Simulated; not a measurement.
# Ge4Cd2Sn4, RPBE with spin-orbit coupling: a self-consistent calculation at fixed positions

Program: an electronic-structure code (development build), plane waves with its own PAW datasets. The cell is a known structure type with other elements put in, at an estimated volume. It was generated, and needn't be a real material.

## Input

Lengths are in Å, energies in eV and positions fractional. Keys for the starting density, mixing and convergence are left out.

```yaml
crystal:
  lattice:
    - [4.157268, 0.0, 0.0]
    - [2.078634, -7.88391, 0.0]
    - [0.0, 0.0, -7.018163]
  atoms:
    - { symbol: Ge, position: [0.29783, 0.40434, 0.39366] }
    - { symbol: Ge, position: [0.70217, 0.59566, 0.89366] }
    - { symbol: Ge, position: [0.46614, 0.06772, 0.73382] }
    - { symbol: Ge, position: [0.53386, 0.93228, 0.23382] }
    - { symbol: Cd, position: [0.09655, 0.8069, 0.57503] }
    - { symbol: Cd, position: [0.90345, 0.1931, 0.07503] }
    - { symbol: Sn, position: [0.06326, 0.87348, 0.94136] }
    - { symbol: Sn, position: [0.93674, 0.12652, 0.44136] }
    - { symbol: Sn, position: [0.32336, 0.35328, 0.98021] }
    - { symbol: Sn, position: [0.67664, 0.64672, 0.48021] }
kpoints:
  mp_grid: { grid: [5, 3, 3], shift: [0.5, 0.5, 0.5] }
magnetization:
  noncollinear: true
  spin_orbit: true
scf:
  occupations: { method: fermi_dirac }
hamiltonian:
  pseudopotentials: { kind: paw_fr }
  xc: rpbe
basis:
  ecutwfc: 420
```

## Result

- Free energy: -57867.8592 eV per cell, -5786.7859 eV per atom (its zero depends on the PAW datasets)
- Energy extrapolated to zero smearing: -57867.7971 eV per cell
- Valence electrons: 152
- k-points at the start of the run: 16
- Spin: spinor wavefunctions, with every site's spin moment under 0.01 μB

Electrons near each atom are the smooth valence density's integral over a sphere (radii in Å: Ge 1.40, Cd 1.40, Sn 1.40). The spheres may overlap, only waves up to 11 Å⁻¹ are summed, and the values aren't ionic charges.

| Atom | Electrons |
|---|---|
| Ge 1 | 12.65 |
| Ge 2 | 12.65 |
| Ge 3 | 12.74 |
| Ge 4 | 12.74 |
| Cd 5 | 19.12 |
| Cd 6 | 19.12 |
| Sn 7 | 12.34 |
| Sn 8 | 12.34 |
| Sn 9 | 12.41 |
| Sn 10 | 12.41 |

Long-wave Fourier components of the smooth valence density, as its integral over the cell times exp(-iG·r), in electrons:

| h k l | d, Å | Re | Im |
|---|---|---|---|
| 0 1 0 | 7.884 | 17.7 | 0.00 |
| 0 1 1 | 5.242 | -16.8 | -19.9 |
| 0 1 -1 | 5.242 | 16.8 | -19.9 |
| 1 0 0 | 4.020 | 7.20 | 0.00 |
| 1 1 0 | 4.020 | 7.19 | 0.00 |
| 0 2 0 | 3.942 | -6.89 | 0.00 |
| 0 0 2 | 3.509 | 33.2 | 9.12 |
| 1 0 1 | 3.488 | 4.27 | 8.08 |
| 1 0 -1 | 3.488 | -4.27 | 8.08 |
| 1 1 1 | 3.488 | -4.27 | -8.08 |
| 1 1 -1 | 3.488 | 4.27 | -8.08 |
| 0 2 1 | 3.437 | 10.0 | 3.63 |
| 0 2 -1 | 3.437 | -10.0 | 3.63 |
| 1 2 0 | 3.261 | 16.2 | 0.00 |

This state isn't known to be the ground state.
